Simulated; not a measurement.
# B2Ru3Er, HSE06: a self-consistent calculation at fixed positions

Program: an electronic-structure code (development build), plane waves with its own PAW datasets. The cell matches entry 1510672 of the Crystallography Open Database, at 1.017 times its volume per atom.

## Input

Lengths are in Å, energies in eV and positions fractional. Keys for the starting density, mixing and convergence are left out.

```yaml
crystal:
  lattice:
    - [5.4971508, 0.0, 0.0]
    - [-2.7485754, 4.76067135, 0.0]
    - [0.0, 0.0, 3.03363892]
  atoms:
    - { symbol: B, position: [0.3333, 0.6667, 0.0], spin: 0.0 }
    - { symbol: B, position: [0.6666, 0.3333, 0.0], spin: 0.0 }
    - { symbol: Ru, position: [0.5, 0.0, 0.5], spin: 2.0 }
    - { symbol: Ru, position: [0.5, 0.5, 0.5], spin: 2.0 }
    - { symbol: Ru, position: [0.0, 0.5, 0.5], spin: 2.0 }
    - { symbol: Er, position: [0.0, 0.0, 0.0], spin: 3.0 }
kpoints:
  mp_grid: { grid: [2, 2, 4], shift: [0, 0, 0] }
magnetization:
  spin_polarized: true
scf:
  occupations: { method: fermi_dirac }
  lower_state_search: full
hamiltonian:
  pseudopotentials: { kind: paw }
  xc: hse06
basis:
  ecutwfc: 420
```

## Result

The hybrid ran on the mesh above. Its free energy and density were then corrected to a 4×4×6 mesh, by adding the change that a PBE run showed between the two meshes.

- Free energy: -30043.7228 eV per cell, -5007.2871 eV per atom (its zero depends on the PAW datasets)
- Valence electrons: 76
- Spin: collinear
- Total spin moment of the cell: about 2.0 μB

Electrons near each atom are the smooth valence density's integral over a sphere (radii in Å: B 1.15, Ru 1.40, Er 1.40). The spheres may overlap, only waves up to 11 Å⁻¹ are summed, and the values aren't ionic charges. The spin moments are the program's own, from other spheres that don't overlap.

| Atom | Electrons | Spin moment, μB |
|---|---|---|
| B 1 | 3.12 | 0.03 |
| B 2 | 3.12 | 0.03 |
| Ru 3 | 15.53 | -0.27 |
| Ru 4 | 15.53 | -0.27 |
| Ru 5 | 15.51 | -0.41 |
| Er 6 | 19.83 | 3.12 |

Long-wave Fourier components of the smooth valence density, as its integral over the cell times exp(-iG·r), in electrons:

| h k l | d, Å | Re | Im |
|---|---|---|---|
| 1 0 0 | 4.761 | 2.88 | 0.00 |
| 1 -1 0 | 4.761 | 2.91 | 0.00 |
| 0 1 0 | 4.761 | 2.91 | 0.00 |
| 0 0 1 | 3.034 | -12.0 | 0.00 |
| 2 -1 0 | 2.749 | 6.72 | 0.00 |
| 1 1 0 | 2.749 | 6.72 | 0.00 |
| 1 -2 0 | 2.749 | 6.72 | 0.00 |
| 1 0 1 | 2.558 | 19.9 | 0.00 |
| 1 0 -1 | 2.558 | 19.9 | 0.00 |
| 1 -1 1 | 2.558 | 19.9 | 0.00 |
| 1 -1 -1 | 2.558 | 19.9 | 0.00 |
| 0 1 1 | 2.558 | 19.9 | 0.00 |
| 0 1 -1 | 2.558 | 19.9 | 0.00 |
| 2 0 0 | 2.380 | 33.4 | 0.00 |

This state isn't known to be the ground state. A hybrid can settle in a wrong state on a partly filled d or f shell, so these values are doubtful.
